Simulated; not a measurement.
# ErBK3, r2SCAN: a self-consistent calculation at fixed positions

Program: an electronic-structure code (development build), plane waves with its own PAW datasets. The cell is a crystal's, with a point defect. It was generated, and needn't be a real material.

## Input

Lengths are in Å, energies in eV and positions fractional. Keys for the starting density, mixing and convergence are left out.

```yaml
crystal:
  lattice:
    - [3.240506, 5.538515, 0.079595]
    - [-3.373773, 5.615457, 0.158133]
    - [-0.047443, 0.082911, 4.043776]
  atoms:
    - { symbol: Er, position: [0.96879, 0.009622, 0.041272] }
    - { symbol: B, position: [0.679668, 0.653962, 0.979795] }
    - { symbol: K, position: [0.523375, 0.491641, 0.47572] }
    - { symbol: K, position: [0.553001, 0.968859, 0.438351] }
    - { symbol: K, position: [0.029145, 0.506205, 0.473756] }
kpoints:
  mp_grid: { grid: [3, 3, 5], shift: [0.0, 0.0, 0.0] }
magnetization:
  spin_polarized: false
scf:
  occupations: { method: fermi_dirac, width: 0.0728 }
  lower_state_search: standard
hamiltonian:
  pseudopotentials: { kind: paw }
  xc: r2scan
basis:
  ecutwfc: 500
```

## Result

- Free energy: -16874.3912 eV per cell, -3374.8782 eV per atom (its zero depends on the PAW datasets)
- Energy extrapolated to zero smearing: -16874.2334 eV per cell
- Valence electrons: 52
- k-points at the start of the run: 23
- Spin: not polarised

Electrons near each atom are the smooth valence density's integral over a sphere (radii in Å: Er 1.40, B 1.15, K 1.40). The spheres may overlap, only waves up to 11 Å⁻¹ are summed, and the values aren't ionic charges.

| Atom | Electrons |
|---|---|
| Er 1 | 19.92 |
| B 2 | 2.30 |
| K 3 | 7.98 |
| K 4 | 7.98 |
| K 5 | 7.94 |

Long-wave Fourier components of the smooth valence density, as its integral over the cell times exp(-iG·r), in electrons:

| h k l | d, Å | Re | Im |
|---|---|---|---|
| 0 1 0 | 5.744 | 10.1 | 2.41 |
| 1 0 0 | 5.630 | 10.6 | 8.26 |
| 1 1 0 | 5.572 | 10.5 | 2.17 |
| 0 0 1 | 4.040 | 0.54 | -8.27 |
| 0 1 1 | 3.371 | 19.8 | -4.77 |
| 1 1 1 | 3.337 | 19.9 | -2.74 |
| 1 -1 0 | 3.306 | 11.7 | 6.15 |
| 1 0 1 | 3.285 | 19.8 | 0.88 |
| 1 0 -1 | 3.280 | 17.4 | 5.02 |
| 1 2 0 | 3.271 | 11.2 | -0.21 |
| 0 1 -1 | 3.242 | 19.5 | 3.83 |
| 1 1 -1 | 3.208 | 17.4 | 1.15 |
| 2 1 0 | 3.208 | 10.5 | 5.82 |
| 0 2 0 | 2.872 | 27.9 | -0.67 |

This state isn't known to be the ground state.
